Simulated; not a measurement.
# IrMn3NTaF3, r2SCAN: a self-consistent calculation at fixed positions

Program: an electronic-structure code (development build), plane waves with its own PAW datasets. The cell is a stack of two films. It was generated, and needn't be a real material.

## Input

Lengths are in Å, energies in eV and positions fractional. Keys for the starting density, mixing and convergence are left out.

```yaml
crystal:
  lattice:
    - [3.951616, 0.02032, 0.023461]
    - [0.02032, 3.803384, 0.052437]
    - [0.050424, 0.112701, 8.195166]
  atoms:
    - { symbol: Ir, position: [0.167566, 0.551034, 0.354277] }
    - { symbol: Mn, position: [0.647734, 0.059915, 0.344911] }
    - { symbol: Mn, position: [0.169291, 0.052175, 0.126807] }
    - { symbol: Mn, position: [0.678674, 0.555506, 0.117377] }
    - { symbol: "N", position: [0.664501, 0.04396, 0.109606] }
    - { symbol: Ta, position: [0.461453, 0.644699, 0.832042] }
    - { symbol: F, position: [0.455435, 0.678018, 0.597064] }
    - { symbol: F, position: [0.951992, 0.651062, 0.836644] }
    - { symbol: F, position: [0.466588, 0.157537, 0.821572] }
kpoints:
  mp_grid: { grid: [5, 5, 3], shift: [0.0, 0.0, 0.5] }
magnetization:
  spin_polarized: false
scf:
  occupations: { method: fermi_dirac }
  lower_state_search: "off"
hamiltonian:
  pseudopotentials: { kind: paw }
  xc: r2scan
basis:
  ecutwfc: 500
```

## Result

- Free energy: -36415.0974 eV per cell, -4046.1219 eV per atom (its zero depends on the PAW datasets)
- Energy extrapolated to zero smearing: -36414.9205 eV per cell
- Valence electrons: 101
- k-points at the start of the run: 38
- Spin: not polarised

Electrons near each atom are the smooth valence density's integral over a sphere (radii in Å: Ir 1.40, Mn 1.40, N 1.02, Ta 1.40, F 0.96). The spheres may overlap, only waves up to 11 Å⁻¹ are summed, and the values aren't ionic charges.

| Atom | Electrons |
|---|---|
| Ir 1 | 15.79 |
| Mn 2 | 14.61 |
| Mn 3 | 14.88 |
| Mn 4 | 15.26 |
| N 5 | 5.10 |
| Ta 6 | 12.01 |
| F 7 | 6.77 |
| F 8 | 6.86 |
| F 9 | 6.91 |

Long-wave Fourier components of the smooth valence density, as its integral over the cell times exp(-iG·r), in electrons:

| h k l | d, Å | Re | Im |
|---|---|---|---|
| 0 0 1 | 8.192 | 13.1 | -21.2 |
| 0 0 2 | 4.096 | -14.9 | 7.02 |
| 1 0 0 | 3.951 | -16.5 | -0.60 |
| 0 1 0 | 3.802 | -4.66 | 10.4 |
| 1 0 1 | 3.576 | 3.76 | -3.52 |
| 1 0 -1 | 3.542 | -3.25 | 13.2 |
| 0 1 1 | 3.486 | -6.74 | -9.62 |
| 0 1 -1 | 3.413 | 11.3 | 7.12 |
| 1 0 2 | 2.861 | 5.00 | 1.15 |
| 1 0 -2 | 2.827 | -0.34 | 0.88 |
| 0 1 2 | 2.826 | -1.06 | -3.75 |
| 1 1 0 | 2.754 | -1.99 | 1.01 |
| 0 1 -2 | 2.749 | -1.14 | 5.09 |
| 0 0 3 | 2.731 | -10.8 | -18.5 |

This state isn't known to be the ground state.
